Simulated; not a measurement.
# Se2LuPb, PBE: a self-consistent calculation at fixed positions

Program: an electronic-structure code (development build), plane waves with its own PAW datasets. The cell is a known structure type with other elements put in, then strained and with its atoms displaced. It was generated, and needn't be a real material.

## Input

Lengths are in Å, energies in eV and positions fractional. Keys for the starting density, mixing and convergence are left out.

```yaml
crystal:
  lattice:
    - [2.001035, 3.591056, 0.053829]
    - [-2.132304, 3.666844, -0.108445]
    - [-1.782983, 1.188164, 7.507304]
  atoms:
    - { symbol: Se, position: [0.226166, 0.541181, 0.694401] }
    - { symbol: Se, position: [0.769579, 0.440072, 0.314684] }
    - { symbol: Lu, position: [0.453082, 0.049916, 0.515503] }
    - { symbol: Pb, position: [0.024277, 0.038187, 0.002005] }
kpoints:
  mp_grid: { grid: [5, 5, 3], shift: [0.5, 0.5, 0.5] }
magnetization:
  spin_polarized: false
scf:
  occupations: { method: fermi_dirac }
  lower_state_search: "off"
hamiltonian:
  pseudopotentials: { kind: paw }
  xc: pbe
basis:
  ecutwfc: 420
```

## Result

- Free energy: -37580.9988 eV per cell, -9395.2497 eV per atom (its zero depends on the PAW datasets)
- Energy extrapolated to zero smearing: -37580.9684 eV per cell
- Valence electrons: 71
- k-points at the start of the run: 38
- Spin: not polarised

Electrons near each atom are the smooth valence density's integral over a sphere (radii in Å: Se 1.40, Lu 1.40, Pb 1.40). The spheres may overlap, only waves up to 11 Å⁻¹ are summed, and the values aren't ionic charges.

| Atom | Electrons |
|---|---|
| Se 1 | 15.17 |
| Se 2 | 15.09 |
| Lu 3 | 22.90 |
| Pb 4 | 11.80 |

Long-wave Fourier components of the smooth valence density, as its integral over the cell times exp(-iG·r), in electrons:

| h k l | d, Å | Re | Im |
|---|---|---|---|
| 0 0 1 | 7.579 | -21.7 | 2.39 |
| 0 0 2 | 3.790 | 10.0 | -2.92 |
| 1 1 0 | 3.589 | -6.39 | -2.62 |
| 0 1 1 | 3.552 | -7.27 | 5.38 |
| 0 1 0 | 3.546 | 3.29 | -9.21 |
| 1 0 0 | 3.521 | -6.11 | -6.67 |
| 1 1 1 | 3.442 | 2.73 | -6.50 |
| 1 0 -1 | 3.314 | 2.18 | 4.88 |
| 1 0 1 | 3.085 | 43.9 | 1.89 |
| 1 1 -1 | 3.076 | 43.1 | 0.44 |
| 0 1 2 | 2.964 | 41.6 | -10.1 |
| 0 1 -1 | 2.954 | 4.41 | 3.28 |
| 1 1 2 | 2.817 | 1.62 | 0.88 |
| 1 0 -2 | 2.709 | 4.15 | -7.63 |

This state isn't known to be the ground state.
